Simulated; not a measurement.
# Ga2Sb2, PBE with spin-orbit coupling: a self-consistent calculation at fixed positions

Program: an electronic-structure code (development build), plane waves with its own PAW datasets. The cell is strained, with displaced atoms. It was generated, and needn't be a real material.

## Input

Lengths are in Å, energies in eV and positions fractional. Keys for the starting density, mixing and convergence are left out.

```yaml
crystal:
  lattice:
    - [-3.013626, -0.083273, 3.073329]
    - [3.092295, 0.014663, 3.151998]
    - [0.097936, 5.995589, -0.06861]
  atoms:
    - { symbol: Ga, position: [0.980846, 0.985935, 0.953875] }
    - { symbol: Ga, position: [0.48279, 0.50939, 0.531216] }
    - { symbol: Sb, position: [0.007255, 0.507501, 0.272551] }
    - { symbol: Sb, position: [0.435236, 0.000106, 0.746013] }
kpoints:
  mp_grid: { grid: [4, 4, 3], shift: [0.5, 0.5, 0.5] }
magnetization:
  noncollinear: true
  spin_orbit: true
scf:
  occupations: { method: fermi_dirac }
hamiltonian:
  pseudopotentials: { kind: paw_fr }
  xc: pbe
basis:
  ecutwfc: 420
```

## Result

- Free energy: -20539.6648 eV per cell, -5134.9162 eV per atom (its zero depends on the PAW datasets)
- Energy extrapolated to zero smearing: -20539.6628 eV per cell
- Valence electrons: 56
- k-points at the start of the run: 24
- Spin: spinor wavefunctions, with every site's spin moment under 0.01 μB

Electrons near each atom are the smooth valence density's integral over a sphere (radii in Å: Ga 1.40, Sb 1.40). The spheres may overlap, only waves up to 11 Å⁻¹ are summed, and the values aren't ionic charges.

| Atom | Electrons |
|---|---|
| Ga 1 | 12.10 |
| Ga 2 | 12.17 |
| Sb 3 | 13.13 |
| Sb 4 | 13.38 |

Long-wave Fourier components of the smooth valence density, as its integral over the cell times exp(-iG·r), in electrons:

| h k l | d, Å | Re | Im |
|---|---|---|---|
| 0 0 1 | 5.992 | -2.38 | 5.60 |
| 0 1 0 | 4.415 | -0.02 | 2.10 |
| 1 0 0 | 4.301 | 0.91 | -4.83 |
| 0 1 1 | 3.567 | 20.4 | 21.2 |
| 1 0 -1 | 3.561 | 14.4 | 20.8 |
| 0 1 -1 | 3.542 | 20.1 | -20.7 |
| 1 0 1 | 3.431 | 20.9 | -15.6 |
| 1 1 0 | 3.111 | 0.74 | -0.40 |
| 1 -1 0 | 3.051 | 0.87 | -1.76 |
| 0 0 2 | 2.996 | -1.42 | 3.51 |
| 1 1 -1 | 2.788 | -2.49 | -3.39 |
| 1 -1 -1 | 2.756 | -1.64 | -5.77 |
| 1 1 1 | 2.736 | 4.38 | 5.85 |
| 1 -1 1 | 2.683 | 4.06 | 3.54 |

This state isn't known to be the ground state.
